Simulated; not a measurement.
# Dy2Te2, PBE +U: a self-consistent calculation at fixed positions

Program: an electronic-structure code (development build), plane waves with its own PAW datasets. The cell is a known structure type with other elements put in, at an estimated volume. It was generated, and needn't be a real material.

## Input

Lengths are in Å, energies in eV and positions fractional. Keys for the starting density, mixing and convergence are left out.

```yaml
crystal:
  lattice:
    - [6.46680164, 3.23340082, 3.23340082]
    - [3.23340082, 6.46680164, 3.23340082]
    - [3.23340082, 3.23340082, 6.46680164]
  atoms:
    - { symbol: Dy, position: [0.0, 0.0, 0.0], spin: 5.0 }
    - { symbol: Dy, position: [0.5, 0.5, 0.5], spin: -5.0 }
    - { symbol: Te, position: [0.25, 0.25, 0.25] }
    - { symbol: Te, position: [0.75, 0.75, 0.75] }
kpoints:
  mp_grid: { grid: [5, 5, 5], shift: [0.5, 0.5, 0.5] }
magnetization:
  spin_polarized: true
scf:
  occupations: { method: gaussian, width: 0.0302 }
hamiltonian:
  pseudopotentials: { kind: paw }
  xc: pbe
  hubbard:
    sites: [{ species: Dy, l: f, u_eff: 3.31 }]
    projectors: all-electron-ortho-atomic
basis:
  ecutwfc: 420
```

## Result

- Free energy: -35175.9446 eV per cell, -8793.9861 eV per atom (its zero depends on the PAW datasets)
- Energy extrapolated to zero smearing: -35175.9430 eV per cell
- Valence electrons: 72
- k-points at the start of the run: 63 (the crystal's symmetry wasn't imposed)
- Spin: collinear
- Total spin moment of the cell: about 0.0 μB

Electrons near each atom are the smooth valence density's integral over a sphere (radii in Å: Dy 1.40, Te 1.40). The spheres may overlap, only waves up to 11 Å⁻¹ are summed, and the values aren't ionic charges. The spin moments are the program's own, from other spheres that don't overlap.

| Atom | Electrons | Spin moment, μB |
|---|---|---|
| Dy 1 | 17.83 | 4.16 |
| Dy 2 | 17.83 | -4.15 |
| Te 3 | 14.25 | 0.00 |
| Te 4 | 14.25 | 0.00 |

Long-wave Fourier components of the smooth valence density, as its integral over the cell times exp(-iG·r), in electrons:

| h k l | d, Å | Re | Im |
|---|---|---|---|
| 0 1 1 | 3.734 | 6.66 | 0.00 |
| 1 0 1 | 3.734 | 6.66 | 0.00 |
| 1 1 0 | 3.734 | 6.66 | 0.00 |
| 2 2 2 | 3.734 | 6.65 | 0.00 |
| 2 1 1 | 3.233 | 46.8 | 0.00 |
| 1 1 2 | 3.233 | 46.8 | 0.00 |
| 1 2 1 | 3.233 | 46.8 | 0.00 |
| 0 1 -1 | 2.286 | 34.5 | 0.00 |
| 1 0 -1 | 2.286 | 34.5 | 0.00 |
| 1 -1 0 | 2.286 | 34.5 | 0.00 |
| 3 2 3 | 2.286 | 34.5 | 0.00 |
| 3 3 2 | 2.286 | 34.5 | 0.00 |
| 2 3 3 | 2.286 | 34.5 | 0.00 |
| 0 0 2 | 1.950 | 5.65 | 0.00 |

This state isn't known to be the ground state. An open f shell has many self-consistent states, and a run often ends in a higher one.
